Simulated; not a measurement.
# Th2Mg4, PBEsol: a self-consistent calculation at fixed positions

Program: an electronic-structure code (development build), plane waves with its own PAW datasets. The cell matches entry 2310956 of the Crystallography Open Database, at 0.974 times its volume per atom.

## Input

Lengths are in Å, energies in eV and positions fractional. Keys for the starting density, mixing and convergence are left out.

```yaml
crystal:
  lattice:
    - [0.0, 4.247692, 4.247692]
    - [4.247692, 0.0, 4.247692]
    - [4.247692, 4.247692, 0.0]
  atoms:
    - { symbol: Th, position: [0.0, 0.0, 0.0] }
    - { symbol: Th, position: [0.25, 0.25, 0.25] }
    - { symbol: Mg, position: [0.625, 0.625, 0.625] }
    - { symbol: Mg, position: [0.125, 0.625, 0.625] }
    - { symbol: Mg, position: [0.625, 0.625, 0.125] }
    - { symbol: Mg, position: [0.625, 0.125, 0.625] }
kpoints:
  mp_grid: { grid: [4, 4, 4], shift: [0.0, 0.0, 0.0] }
magnetization:
  spin_polarized: false
scf:
  occupations: { method: fermi_dirac }
  lower_state_search: "off"
hamiltonian:
  pseudopotentials: { kind: paw }
  xc: pbesol
basis:
  ecutwfc: 420
```

## Result

- Free energy: -33760.3469 eV per cell, -5626.7245 eV per atom (its zero depends on the PAW datasets)
- Energy extrapolated to zero smearing: -33760.2669 eV per cell
- Valence electrons: 64
- k-points at the start of the run: 8
- Spin: not polarised

Electrons near each atom are the smooth valence density's integral over a sphere (radii in Å: Th 1.40, Mg 1.40). The spheres may overlap, only waves up to 11 Å⁻¹ are summed, and the values aren't ionic charges.

| Atom | Electrons |
|---|---|
| Th 1 | 8.49 |
| Th 2 | 8.49 |
| Mg 3 | 9.00 |
| Mg 4 | 9.00 |
| Mg 5 | 9.00 |
| Mg 6 | 9.00 |

Long-wave Fourier components of the smooth valence density, as its integral over the cell times exp(-iG·r), in electrons:

| h k l | d, Å | Re | Im |
|---|---|---|---|
| 0 0 1 | 4.905 | -4.51 | 4.51 |
| 0 1 0 | 4.905 | -4.51 | 4.51 |
| 1 0 0 | 4.905 | -4.51 | 4.51 |
| 1 1 1 | 4.905 | -4.51 | -4.51 |
| 0 1 -1 | 3.004 | 7.38 | 0.00 |
| 1 0 -1 | 3.004 | 7.38 | 0.00 |
| 1 1 2 | 3.004 | 7.38 | 0.00 |
| 1 2 1 | 3.004 | 7.38 | 0.00 |
| 1 -1 0 | 3.004 | 7.38 | 0.00 |
| 2 1 1 | 3.004 | 7.38 | 0.00 |
| 0 1 2 | 2.562 | 11.9 | 11.9 |
| 0 2 1 | 2.562 | 11.9 | 11.9 |
| 1 0 2 | 2.562 | 11.9 | 11.9 |
| 1 1 -1 | 2.562 | 11.9 | -11.9 |

This state isn't known to be the ground state.
